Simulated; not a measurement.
# Cd8Si12Br4, r2SCAN: a self-consistent calculation at fixed positions

Program: an electronic-structure code (development build), plane waves with its own PAW datasets. The cell is disordered. It was generated, and needn't be a real material.

## Input

Lengths are in Å, energies in eV and positions fractional. Keys for the starting density, mixing and convergence are left out.

```yaml
crystal:
  lattice:
    - [7.192497, -0.314042, -0.277347]
    - [-1.033666, 7.950795, -0.048637]
    - [0.294641, 2.059053, 8.873839]
  atoms:
    - { symbol: Cd, position: [0.584693, 0.770497, 0.119734] }
    - { symbol: Cd, position: [0.598577, 0.513101, 0.41757] }
    - { symbol: Cd, position: [0.852216, 0.078257, 0.9374] }
    - { symbol: Cd, position: [0.168733, 0.131304, 0.353004] }
    - { symbol: Cd, position: [0.955876, 0.777147, 0.289013] }
    - { symbol: Cd, position: [0.397155, 0.835967, 0.39466] }
    - { symbol: Cd, position: [0.24491, 0.209915, 0.791449] }
    - { symbol: Cd, position: [0.505275, 0.127065, 0.564851] }
    - { symbol: Si, position: [0.956269, 0.383487, 0.19063] }
    - { symbol: Si, position: [0.327798, 0.568166, 0.656615] }
    - { symbol: Si, position: [0.934668, 0.441475, 0.880411] }
    - { symbol: Si, position: [0.440413, 0.085868, 0.053253] }
    - { symbol: Si, position: [0.056322, 0.859905, 0.677223] }
    - { symbol: Si, position: [0.87241, 0.731549, 0.932055] }
    - { symbol: Si, position: [0.622708, 0.387294, 0.732183] }
    - { symbol: Si, position: [0.386499, 0.827081, 0.794637] }
    - { symbol: Si, position: [0.601903, 0.248824, 0.253967] }
    - { symbol: Si, position: [0.775506, 0.009184, 0.405946] }
    - { symbol: Si, position: [0.357392, 0.405841, 0.088933] }
    - { symbol: Si, position: [0.202653, 0.501377, 0.37503] }
    - { symbol: Br, position: [0.688831, 0.7329, 0.633126] }
    - { symbol: Br, position: [0.188031, 0.680248, 0.07623] }
    - { symbol: Br, position: [0.908262, 0.187127, 0.61347] }
    - { symbol: Br, position: [0.950382, 0.539829, 0.578723] }
kpoints:
  mp_grid: { grid: [3, 3, 2], shift: [0.5, 0.0, 0.0] }
magnetization:
  spin_polarized: false
scf:
  occupations: { method: gaussian, width: 0.0363 }
  lower_state_search: "off"
hamiltonian:
  pseudopotentials: { kind: paw }
  xc: r2scan
basis:
  ecutwfc: 500
```

## Result

- Free energy: -84968.2999 eV per cell, -3540.3458 eV per atom (its zero depends on the PAW datasets)
- Energy extrapolated to zero smearing: -84968.2961 eV per cell
- Valence electrons: 236
- k-points at the start of the run: 10
- Spin: not polarised

Electrons near each atom are the smooth valence density's integral over a sphere (radii in Å: Cd 1.40, Si 1.40, Br 1.40). The spheres may overlap, only waves up to 11 Å⁻¹ are summed, and the values aren't ionic charges.

| Atom | Electrons |
|---|---|
| Cd 1 | 18.71 |
| Cd 2 | 18.76 |
| Cd 3 | 18.67 |
| Cd 4 | 18.68 |
| Cd 5 | 18.69 |
| Cd 6 | 18.75 |
| Cd 7 | 18.69 |
| Cd 8 | 18.78 |
| Si 9 | 3.04 |
| Si 10 | 3.07 |
| Si 11 | 3.05 |
| Si 12 | 2.93 |
| Si 13 | 2.97 |
| Si 14 | 3.06 |
| Si 15 | 3.08 |
| Si 16 | 2.96 |
| Si 17 | 3.17 |
| Si 18 | 3.08 |
| Si 19 | 2.91 |
| Si 20 | 3.06 |
| Br 21 | 6.27 |
| Br 22 | 6.21 |
| Br 23 | 6.19 |
| Br 24 | 6.29 |

Long-wave Fourier components of the smooth valence density, as its integral over the cell times exp(-iG·r), in electrons:

| h k l | d, Å | Re | Im |
|---|---|---|---|
| 0 0 1 | 8.901 | -32.6 | -23.0 |
| 0 1 0 | 7.715 | 28.9 | 5.42 |
| 1 0 0 | 7.096 | -16.1 | -1.10 |
| 0 1 1 | 6.569 | 50.7 | 7.26 |
| 1 -1 0 | 5.739 | 25.8 | -1.49 |
| 1 0 1 | 5.611 | 24.9 | 15.2 |
| 1 0 -1 | 5.489 | 21.8 | 7.59 |
| 0 1 -1 | 5.295 | -38.2 | 0.66 |
| 1 -1 -1 | 5.168 | 10.6 | 43.4 |
| 1 1 0 | 4.824 | -15.7 | -19.9 |
| 1 -1 1 | 4.540 | 1.65 | 30.6 |
| 1 1 1 | 4.535 | -10.9 | 7.27 |
| 0 0 2 | 4.450 | 3.60 | 28.6 |
| 0 1 2 | 4.272 | 14.7 | 10.3 |

This state isn't known to be the ground state.
